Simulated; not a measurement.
# Bi2Pb2Te2Se3, a composed functional: a self-consistent calculation at fixed positions

Program: an electronic-structure code (development build), plane waves with its own PAW datasets. The cell is a known structure type with other elements put in, then strained and with its atoms displaced. It was generated, and needn't be a real material.

## Input

Lengths are in Å, energies in eV and positions fractional. Keys for the starting density, mixing and convergence are left out.

```yaml
crystal:
  lattice:
    - [2.103202, 3.754925, -0.006386]
    - [-2.216014, 3.820056, 0.028907]
    - [-0.140438, 0.05174, 17.370564]
  atoms:
    - { symbol: Bi, position: [0.938881, 0.990828, 0.18691] }
    - { symbol: Bi, position: [0.939717, 0.06298, 0.8036] }
    - { symbol: Pb, position: [0.24096, 0.392346, 0.604453] }
    - { symbol: Pb, position: [0.603289, 0.737044, 0.39583] }
    - { symbol: Te, position: [0.35935, 0.311025, 0.919345] }
    - { symbol: Te, position: [0.649722, 0.672992, 0.075058] }
    - { symbol: Se, position: [0.307354, 0.383846, 0.306947] }
    - { symbol: Se, position: [0.581049, 0.742969, 0.72239] }
    - { symbol: Se, position: [0.074618, 0.954417, 0.524387] }
kpoints:
  mp_grid: { grid: [3, 3, 1], shift: [0, 0, 0] }
magnetization:
  spin_polarized: false
scf:
  occupations: { method: fermi_dirac }
hamiltonian:
  pseudopotentials: { kind: paw }
  xc: { exchange: pbe, correlation: pbe, exx: { coeff: 0.211 } }
basis:
  ecutwfc: 420
```

## Result

The hybrid ran on the mesh above. Its free energy and density were then corrected to a 5×5×1 mesh, by adding the change that a PBE run showed between the two meshes.

- Free energy: -78986.8038 eV per cell, -8776.3115 eV per atom (its zero depends on the PAW datasets)
- Valence electrons: 138
- k-points at the start of the run: 5
- Spin: not polarised

Electrons near each atom are the smooth valence density's integral over a sphere (radii in Å: Bi 1.40, Pb 1.40, Te 1.40, Se 1.40). The spheres may overlap, only waves up to 11 Å⁻¹ are summed, and the values aren't ionic charges.

| Atom | Electrons |
|---|---|
| Bi 1 | 12.60 |
| Bi 2 | 12.63 |
| Pb 3 | 11.94 |
| Pb 4 | 11.85 |
| Te 5 | 14.02 |
| Te 6 | 13.93 |
| Se 7 | 14.99 |
| Se 8 | 15.03 |
| Se 9 | 15.09 |

Long-wave Fourier components of the smooth valence density, as its integral over the cell times exp(-iG·r), in electrons:

| h k l | d, Å | Re | Im |
|---|---|---|---|
| 0 0 1 | 17.369 | -7.29 | 4.03 |
| 0 0 2 | 8.684 | -8.32 | -0.36 |
| 0 0 3 | 5.790 | -3.24 | -0.92 |
| 0 0 4 | 4.342 | -1.62 | -12.4 |
| 0 1 0 | 3.800 | 3.48 | 7.36 |
| 1 1 0 | 3.786 | -0.71 | 1.07 |
| 0 1 1 | 3.725 | -1.95 | -0.73 |
| 1 1 1 | 3.704 | 4.52 | 2.48 |
| 1 0 0 | 3.703 | -6.57 | -7.22 |
| 0 1 -1 | 3.699 | -5.70 | -12.5 |
| 1 1 -1 | 3.695 | -11.3 | 1.48 |
| 1 0 -1 | 3.630 | -8.71 | 14.5 |
| 1 0 1 | 3.614 | -6.66 | 13.5 |
| 0 1 2 | 3.503 | 13.8 | -2.47 |

This state isn't known to be the ground state.
